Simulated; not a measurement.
# Y2Mn2O6, PBE +U: a self-consistent calculation at fixed positions

Program: an electronic-structure code (development build), plane waves with its own PAW datasets. The cell is strained, with displaced atoms. It was generated, and needn't be a real material.

## Input

Lengths are in Å, energies in eV and positions fractional. Keys for the starting density, mixing and convergence are left out.

```yaml
crystal:
  lattice:
    - [1.789786, 3.087375, 0.008496]
    - [-3.617461, 0.021869, -0.039308]
    - [0.122939, -0.040297, 11.570775]
  atoms:
    - { symbol: "Y", position: [0.000222, 0.992775, 0.998041], spin: 0.0 }
    - { symbol: "Y", position: [0.983057, 0.998093, 0.501368], spin: 0.0 }
    - { symbol: Mn, position: [0.676998, 0.312473, 0.248632], spin: 4.5 }
    - { symbol: Mn, position: [0.354735, 0.666689, 0.750718], spin: 4.5 }
    - { symbol: O, position: [0.986961, 0.975689, 0.249972], spin: 0.0 }
    - { symbol: O, position: [0.00443, 0.017105, 0.74287], spin: 0.0 }
    - { symbol: O, position: [0.647621, 0.345141, 0.081317], spin: 0.0 }
    - { symbol: O, position: [0.3387, 0.683292, 0.586169], spin: 0.0 }
    - { symbol: O, position: [0.662935, 0.331297, 0.408585], spin: 0.0 }
    - { symbol: O, position: [0.313343, 0.676999, 0.918103], spin: 0.0 }
kpoints:
  mp_grid: { grid: [6, 6, 2], shift: [0.5, 0.5, 0.5] }
magnetization:
  spin_polarized: true
scf:
  occupations: { method: fermi_dirac }
hamiltonian:
  pseudopotentials: { kind: paw }
  xc: pbe
  hubbard:
    projectors: all-electron-ortho-atomic
    sites: [{ species: Mn, l: d, u_eff: 5.11 }]
basis:
  ecutwfc: 420
```

## Result

- Free energy: -18906.7839 eV per cell, -1890.6784 eV per atom (its zero depends on the PAW datasets)
- Energy extrapolated to zero smearing: -18906.7778 eV per cell
- Valence electrons: 88
- k-points at the start of the run: 36
- Spin: collinear
- Total spin moment of the cell: about 8.0 μB

Electrons near each atom are the smooth valence density's integral over a sphere (radii in Å: Y 1.40, Mn 1.40, O 0.95). The spheres may overlap, only waves up to 11 Å⁻¹ are summed, and the values aren't ionic charges. The spin moments are the program's own, from other spheres that don't overlap.

| Atom | Electrons | Spin moment, μB |
|---|---|---|
| Y 1 | 9.05 | 0.01 |
| Y 2 | 8.96 | 0.01 |
| Mn 3 | 14.77 | 3.39 |
| Mn 4 | 14.68 | 3.49 |
| O 5 | 5.64 | -0.09 |
| O 6 | 5.65 | -0.08 |
| O 7 | 5.76 | -0.05 |
| O 8 | 5.76 | -0.06 |
| O 9 | 5.76 | -0.05 |
| O 10 | 5.77 | -0.05 |

Long-wave Fourier components of the smooth valence density, as its integral over the cell times exp(-iG·r), in electrons:

| h k l | d, Å | Re | Im |
|---|---|---|---|
| 0 0 1 | 11.569 | 0.21 | 0.05 |
| 0 0 2 | 5.784 | -9.58 | -0.37 |
| 0 0 3 | 3.856 | 1.66 | 0.50 |
| 0 1 0 | 3.140 | 2.21 | 0.44 |
| 1 -1 0 | 3.107 | -0.08 | 1.03 |
| 1 0 0 | 3.098 | -0.28 | 1.38 |
| 0 1 -1 | 3.047 | 24.8 | 0.74 |
| 0 1 1 | 3.014 | -26.2 | -0.35 |
| 1 -1 1 | 3.012 | -25.9 | 0.64 |
| 1 0 -1 | 2.998 | -25.8 | 0.14 |
| 1 -1 -1 | 2.990 | 25.6 | -3.54 |
| 1 0 1 | 2.987 | 25.6 | -2.02 |
| 0 0 4 | 2.892 | 29.3 | 0.63 |
| 0 1 -2 | 2.785 | 5.52 | 1.34 |

This state isn't known to be the ground state.
